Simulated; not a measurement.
# Ta2, a composed functional with spin-orbit coupling: a self-consistent calculation at fixed positions

Program: an electronic-structure code (development build), plane waves with its own PAW datasets. The cell is a known structure type with other elements put in, at an estimated volume. It was generated, and needn't be a real material.

## Input

Lengths are in Å, energies in eV and positions fractional. Keys for the starting density, mixing and convergence are left out.

```yaml
crystal:
  lattice:
    - [1.479238, 2.562111, 0.0]
    - [-1.479238, 2.562111, 0.0]
    - [0.0, 0.0, 4.636188]
  atoms:
    - { symbol: Ta, position: [0.33333, 0.33334, 0.25] }
    - { symbol: Ta, position: [0.66666, 0.66667, 0.75] }
kpoints:
  mp_grid: { grid: [4, 4, 2], shift: [0, 0, 0] }
magnetization:
  noncollinear: true
  spin_orbit: true
scf:
  occupations: { method: fermi_dirac }
hamiltonian:
  pseudopotentials: { kind: paw_fr }
  xc:
    exchange: hjs_pbesol
    correlation: pbesol
    exx: { coeff: 0.296, omega: 0.188 }
basis:
  ecutwfc: 420
```

## Result

The hybrid ran on the mesh above. Its free energy and density were then corrected to a 7×7×4 mesh, by adding the change that a PBEsol run showed between the two meshes.

- Free energy: -19693.4614 eV per cell, -9846.7307 eV per atom (its zero depends on the PAW datasets)
- Valence electrons: 26
- k-points at the start of the run: 8
- Spin: spinor wavefunctions, with every site's spin moment under 0.01 μB

Electrons near each atom are the smooth valence density's integral over a sphere (radii in Å: Ta 1.40). The spheres may overlap, only waves up to 11 Å⁻¹ are summed, and the values aren't ionic charges.

| Atom | Electrons |
|---|---|
| Ta 1 | 11.41 |
| Ta 2 | 11.41 |

Long-wave Fourier components of the smooth valence density, as its integral over the cell times exp(-iG·r), in electrons:

| h k l | d, Å | Re | Im |
|---|---|---|---|
| 0 1 0 | 2.562 | -5.36 | 0.00 |
| 1 0 0 | 2.562 | -5.36 | 0.00 |
| 1 1 0 | 2.562 | -5.36 | 0.00 |
| 0 0 2 | 2.318 | -8.92 | 0.00 |
| 0 1 1 | 2.243 | -7.32 | 0.00 |
| 0 1 -1 | 2.243 | 7.32 | 0.00 |
| 1 0 1 | 2.243 | -7.32 | 0.00 |
| 1 0 -1 | 2.243 | 7.32 | 0.00 |
| 1 1 1 | 2.243 | 7.32 | 0.00 |
| 1 1 -1 | 2.243 | -7.32 | 0.00 |
| 0 1 2 | 1.719 | 2.46 | 0.00 |
| 0 1 -2 | 1.719 | 2.46 | 0.00 |
| 1 0 2 | 1.719 | 2.46 | 0.00 |
| 1 0 -2 | 1.719 | 2.46 | 0.00 |

This state isn't known to be the ground state.
